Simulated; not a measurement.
# H4Sn3, r2SCAN: a self-consistent calculation at fixed positions

Program: an electronic-structure code (development build), plane waves with its own PAW datasets. The cell is a crystal's, with a point defect. It was generated, and needn't be a real material.

## Input

Lengths are in Å, energies in eV and positions fractional. Keys for the starting density, mixing and convergence are left out.

```yaml
crystal:
  lattice:
    - [2.138629, 3.931135, -0.105087]
    - [-2.073436, 3.893496, -0.011863]
    - [-0.11583, -0.083894, 5.227579]
  atoms:
    - { symbol: H, position: [0.342885, 0.317496, 0.75768] }
    - { symbol: H, position: [0.679544, 0.660166, 0.253063] }
    - { symbol: H, position: [0.016926, 0.982038, 0.003235] }
    - { symbol: H, position: [0.003355, 0.022081, 0.493434] }
    - { symbol: Sn, position: [0.335946, 0.318884, 0.256512] }
    - { symbol: Sn, position: [0.660205, 0.659291, 0.744618] }
    - { symbol: Sn, position: [0.09375, 0.918196, 0.265352] }
kpoints:
  mp_grid: { grid: [5, 5, 4], shift: [0.5, 0.5, 0.0] }
magnetization:
  spin_polarized: false
scf:
  occupations: { method: fermi_dirac }
  lower_state_search: "off"
hamiltonian:
  pseudopotentials: { kind: paw }
  xc: r2scan
basis:
  ecutwfc: 500
```

## Result

- Free energy: -18166.8631 eV per cell, -2595.2662 eV per atom (its zero depends on the PAW datasets)
- Energy extrapolated to zero smearing: -18166.8307 eV per cell
- Valence electrons: 46
- k-points at the start of the run: 51
- Spin: not polarised

Electrons near each atom are the smooth valence density's integral over a sphere (radii in Å: H 0.66, Sn 1.40). The spheres may overlap, only waves up to 11 Å⁻¹ are summed, and the values aren't ionic charges.

| Atom | Electrons |
|---|---|
| H 1 | 0.55 |
| H 2 | 0.59 |
| H 3 | 0.87 |
| H 4 | 1.00 |
| Sn 5 | 12.74 |
| Sn 6 | 12.04 |
| Sn 7 | 13.65 |

Long-wave Fourier components of the smooth valence density, as its integral over the cell times exp(-iG·r), in electrons:

| h k l | d, Å | Re | Im |
|---|---|---|---|
| 0 0 1 | 5.222 | -1.91 | -11.4 |
| 1 1 0 | 3.910 | 0.82 | -1.58 |
| 1 0 0 | 3.731 | -1.29 | -5.56 |
| 0 1 0 | 3.681 | -0.03 | 3.91 |
| 1 1 -1 | 3.177 | -13.4 | 7.49 |
| 1 0 -1 | 3.116 | 17.3 | 7.65 |
| 1 1 1 | 3.085 | 12.1 | -6.93 |
| 0 1 1 | 3.043 | -9.52 | -8.26 |
| 0 1 -1 | 2.975 | 8.53 | 7.72 |
| 1 0 1 | 2.962 | -17.3 | -6.55 |
| 0 0 2 | 2.611 | -21.2 | 1.59 |
| 2 1 0 | 2.232 | 18.8 | -2.84 |
| 1 1 -2 | 2.203 | 2.33 | -0.23 |
| 1 2 0 | 2.200 | 19.0 | 4.25 |

This state isn't known to be the ground state.
